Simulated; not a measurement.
# Mn2Sn2O6, r2SCAN +U: a self-consistent calculation at fixed positions

Program: an electronic-structure code (development build), plane waves with its own PAW datasets. The cell is a slab in vacuum. It was generated, and needn't be a real material.

## Input

Lengths are in Å, energies in eV and positions fractional. Keys for the starting density, mixing and convergence are left out.

```yaml
crystal:
  lattice:
    - [5.803662, 0.0, 0.0]
    - [-2.495814, -4.854335, 0.0]
    - [0.0, 0.0, 17.361532]
  atoms:
    - { symbol: Mn, position: [0.262554, 0.308407, 0.092431], spin: 4.5 }
    - { symbol: Mn, position: [0.915871, 0.592979, 0.027651], spin: 4.5 }
    - { symbol: Sn, position: [0.583506, 0.966754, 0.159878] }
    - { symbol: Sn, position: [0.787286, 0.555004, 0.222968] }
    - { symbol: O, position: [0.995342, 0.283559, 0.191614] }
    - { symbol: O, position: [0.79872, 0.195775, 0.036134] }
    - { symbol: O, position: [0.887011, 0.775289, 0.136102] }
    - { symbol: O, position: [0.490574, 0.195981, 0.165666] }
    - { symbol: O, position: [0.313194, 0.679058, 0.059473] }
    - { symbol: O, position: [0.528932, 0.674605, 0.239053] }
kpoints:
  mp_grid: { grid: [4, 4, 1], shift: [0.5, 0.5, 0.0] }
magnetization:
  spin_polarized: true
scf:
  occupations: { method: fermi_dirac }
hamiltonian:
  pseudopotentials: { kind: paw }
  xc: r2scan
  hubbard:
    projectors: all-electron-ortho-atomic
    sites: [{ species: Mn, l: d, u: 4.52, j: 0.58 }]
basis:
  ecutwfc: 500
```

## Result

- Free energy: -23285.8100 eV per cell, -2328.5810 eV per atom (its zero depends on the PAW datasets)
- Energy extrapolated to zero smearing: -23285.7561 eV per cell
- Valence electrons: 94
- k-points at the start of the run: 8
- Spin: collinear
- Total spin moment of the cell: about 9.0 μB

Electrons near each atom are the smooth valence density's integral over a sphere (radii in Å: Mn 1.40, Sn 1.40, O 0.95). The spheres may overlap, only waves up to 11 Å⁻¹ are summed, and the values aren't ionic charges. The spin moments are the program's own, from other spheres that don't overlap.

| Atom | Electrons | Spin moment, μB |
|---|---|---|
| Mn 1 | 13.85 | 4.05 |
| Mn 2 | 13.91 | 3.97 |
| Sn 3 | 13.42 | 0.00 |
| Sn 4 | 12.75 | -0.01 |
| O 5 | 5.50 | -0.23 |
| O 6 | 5.51 | -0.34 |
| O 7 | 5.76 | 0.01 |
| O 8 | 6.13 | 0.01 |
| O 9 | 5.59 | -0.11 |
| O 10 | 5.72 | -0.01 |

Long-wave Fourier components of the smooth valence density, as its integral over the cell times exp(-iG·r), in electrons:

| h k l | d, Å | Re | Im |
|---|---|---|---|
| 0 0 1 | 17.361 | 57.4 | -60.4 |
| 0 0 2 | 8.681 | -2.93 | -55.8 |
| 0 0 3 | 5.787 | -17.6 | -14.7 |
| 1 0 0 | 5.161 | 1.29 | 14.6 |
| 1 0 1 | 4.947 | 18.5 | 9.47 |
| 1 0 -1 | 4.947 | -5.65 | -3.00 |
| 0 1 0 | 4.854 | -16.1 | 0.57 |
| 1 -1 0 | 4.796 | -3.78 | -2.39 |
| 0 1 1 | 4.675 | -9.13 | 4.97 |
| 0 1 -1 | 4.675 | -9.88 | -9.49 |
| 1 -1 1 | 4.623 | -5.51 | -3.32 |
| 1 -1 -1 | 4.623 | -5.61 | 0.29 |
| 1 0 2 | 4.436 | 15.5 | -8.18 |
| 1 0 -2 | 4.436 | 12.8 | -14.0 |

This state isn't known to be the ground state.
